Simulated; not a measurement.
# B12I2La2, a composed functional: a self-consistent calculation at fixed positions

Program: an electronic-structure code (development build), plane waves with its own PAW datasets. The cell is a known structure type with other elements put in, then strained and with its atoms displaced. It was generated, and needn't be a real material.

## Input

Lengths are in Å, energies in eV and positions fractional. Keys for the starting density, mixing and convergence are left out.

```yaml
crystal:
  lattice:
    - [4.335169, 0.105224, 0.009869]
    - [2.238775, 6.66386, 0.01246]
    - [0.15903, 1.22062, 8.492883]
  atoms:
    - { symbol: B, position: [0.523817, 0.630069, 0.187743] }
    - { symbol: B, position: [0.477132, 0.362669, 0.816086] }
    - { symbol: B, position: [0.439492, 0.445431, 0.196381] }
    - { symbol: B, position: [0.565788, 0.557172, 0.810428] }
    - { symbol: B, position: [0.625876, 0.237774, 0.204161] }
    - { symbol: B, position: [0.362368, 0.776476, 0.785222] }
    - { symbol: B, position: [0.854335, 0.659648, 0.147516] }
    - { symbol: B, position: [0.157355, 0.346199, 0.864757] }
    - { symbol: B, position: [0.100622, 0.458546, 0.178546] }
    - { symbol: B, position: [0.893668, 0.534612, 0.825779] }
    - { symbol: B, position: [0.851804, 0.859293, 0.076864] }
    - { symbol: B, position: [0.15467, 0.144532, 0.919082] }
    - { symbol: I, position: [0.849797, 0.797462, 0.449338] }
    - { symbol: I, position: [0.154029, 0.198332, 0.538854] }
    - { symbol: La, position: [0.220094, 0.031995, 0.225592] }
    - { symbol: La, position: [0.776136, 0.97618, 0.78616] }
kpoints:
  mp_grid: { grid: [5, 3, 2], shift: [0.0, 0.0, 0.0] }
magnetization:
  spin_polarized: false
scf:
  occupations: { method: fermi_dirac }
  lower_state_search: "off"
hamiltonian:
  pseudopotentials: { kind: paw }
  xc: { exchange: { rpw86: 0.64, slater: 0.36 }, correlation: lyp }
basis:
  ecutwfc: 420
```

## Result

- Free energy: -29143.3227 eV per cell, -1821.4577 eV per atom (its zero depends on the PAW datasets)
- Energy extrapolated to zero smearing: -29143.2053 eV per cell
- Valence electrons: 92
- k-points at the start of the run: 16
- Spin: not polarised

Electrons near each atom are the smooth valence density's integral over a sphere (radii in Å: B 1.15, I 1.40, La 1.40). The spheres may overlap, only waves up to 11 Å⁻¹ are summed, and the values aren't ionic charges.

| Atom | Electrons |
|---|---|
| B 1 | 3.20 |
| B 2 | 3.20 |
| B 3 | 4.14 |
| B 4 | 4.01 |
| B 5 | 3.02 |
| B 6 | 2.90 |
| B 7 | 3.97 |
| B 8 | 4.10 |
| B 9 | 3.33 |
| B 10 | 3.45 |
| B 11 | 2.96 |
| B 12 | 2.95 |
| I 13 | 15.16 |
| I 14 | 15.17 |
| La 15 | 8.42 |
| La 16 | 8.45 |

Long-wave Fourier components of the smooth valence density, as its integral over the cell times exp(-iG·r), in electrons:

| h k l | d, Å | Re | Im |
|---|---|---|---|
| 0 0 1 | 8.491 | -10.6 | -1.37 |
| 0 1 0 | 6.540 | 13.8 | -0.50 |
| 0 1 1 | 5.581 | -3.40 | 0.00 |
| 0 1 -1 | 4.857 | -14.7 | -0.20 |
| 0 0 2 | 4.246 | -0.64 | 2.66 |
| 1 1 0 | 4.153 | -16.0 | 0.05 |
| 1 0 0 | 4.074 | 14.0 | -0.24 |
| 1 1 1 | 3.829 | 11.6 | 1.39 |
| 0 1 2 | 3.819 | -4.78 | 0.17 |
| 1 0 -1 | 3.712 | -9.96 | 1.47 |
| 1 1 -1 | 3.640 | 10.9 | 0.20 |
| 1 0 1 | 3.636 | -12.8 | 0.04 |
| 0 1 -2 | 3.349 | 12.0 | -1.41 |
| 0 2 0 | 3.270 | -8.46 | -0.47 |

This state isn't known to be the ground state.
